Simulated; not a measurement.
# InF3, PBEsol: a self-consistent calculation at fixed positions

Program: an electronic-structure code (development build), plane waves with its own PAW datasets. The system is an isolated atom, molecule or cluster in a periodic box.

## Input

Lengths are in Å, energies in eV and positions fractional. Keys for the starting density, mixing and convergence are left out.

```yaml
crystal:
  lattice:
    - [11.738561, 0.0, 0.0]
    - [0.0, 12.238564, 0.0]
    - [0.0, 0.0, 12.045628]
  atoms:
    - { symbol: In, position: [0.4776896, 0.517015985, 0.49518971] }
    - { symbol: F, position: [0.408867362, 0.3921632, 0.579907124] }
    - { symbol: F, position: [0.591132638, 0.458078557, 0.398444521] }
    - { symbol: F, position: [0.552234702, 0.6078368, 0.601555479] }
kpoints:
  mp_grid: { grid: [1, 1, 1], shift: [0.0, 0.0, 0.0] }
magnetization:
  spin_polarized: false
scf:
  occupations: { method: gaussian, width: 0.0987 }
  lower_state_search: "off"
hamiltonian:
  pseudopotentials: { kind: paw }
  xc: pbesol
basis:
  ecutwfc: 420
```

## Result

- Free energy: -7924.7817 eV per cell, -1981.1954 eV per atom (its zero depends on the PAW datasets)
- Energy extrapolated to zero smearing: -7924.7817 eV per cell
- Valence electrons: 34
- k-points at the start of the run: 1
- Spin: not polarised

Electrons near each atom are the smooth valence density's integral over a sphere (radii in Å: In 1.40, F 0.96). The spheres may overlap, only waves up to 11 Å⁻¹ are summed, and the values aren't ionic charges.

| Atom | Electrons |
|---|---|
| In 1 | 11.77 |
| F 2 | 6.62 |
| F 3 | 6.66 |
| F 4 | 6.66 |

Long-wave Fourier components of the smooth valence density, as its integral over the cell times exp(-iG·r), in electrons:

| h k l | d, Å | Re | Im |
|---|---|---|---|
| 0 1 0 | 12.239 | -29.7 | -0.70 |
| 0 0 1 | 12.046 | -29.4 | 3.17 |
| 1 0 0 | 11.739 | -30.3 | 0.75 |
| 0 1 1 | 8.585 | 24.3 | -0.91 |
| 0 1 -1 | 8.585 | 27.4 | 2.23 |
| 1 1 0 | 8.472 | 23.8 | -1.04 |
| 1 -1 0 | 8.472 | 29.3 | -0.90 |
| 1 0 1 | 8.407 | 29.1 | -3.03 |
| 1 0 -1 | 8.407 | 23.6 | 2.98 |
| 1 1 1 | 6.929 | -21.9 | -0.70 |
| 1 1 -1 | 6.929 | -20.0 | 1.23 |
| 1 -1 1 | 6.929 | -29.6 | 4.40 |
| 1 -1 -1 | 6.929 | -21.4 | -3.85 |
| 0 2 0 | 6.119 | 19.1 | 1.28 |

This state isn't known to be the ground state.
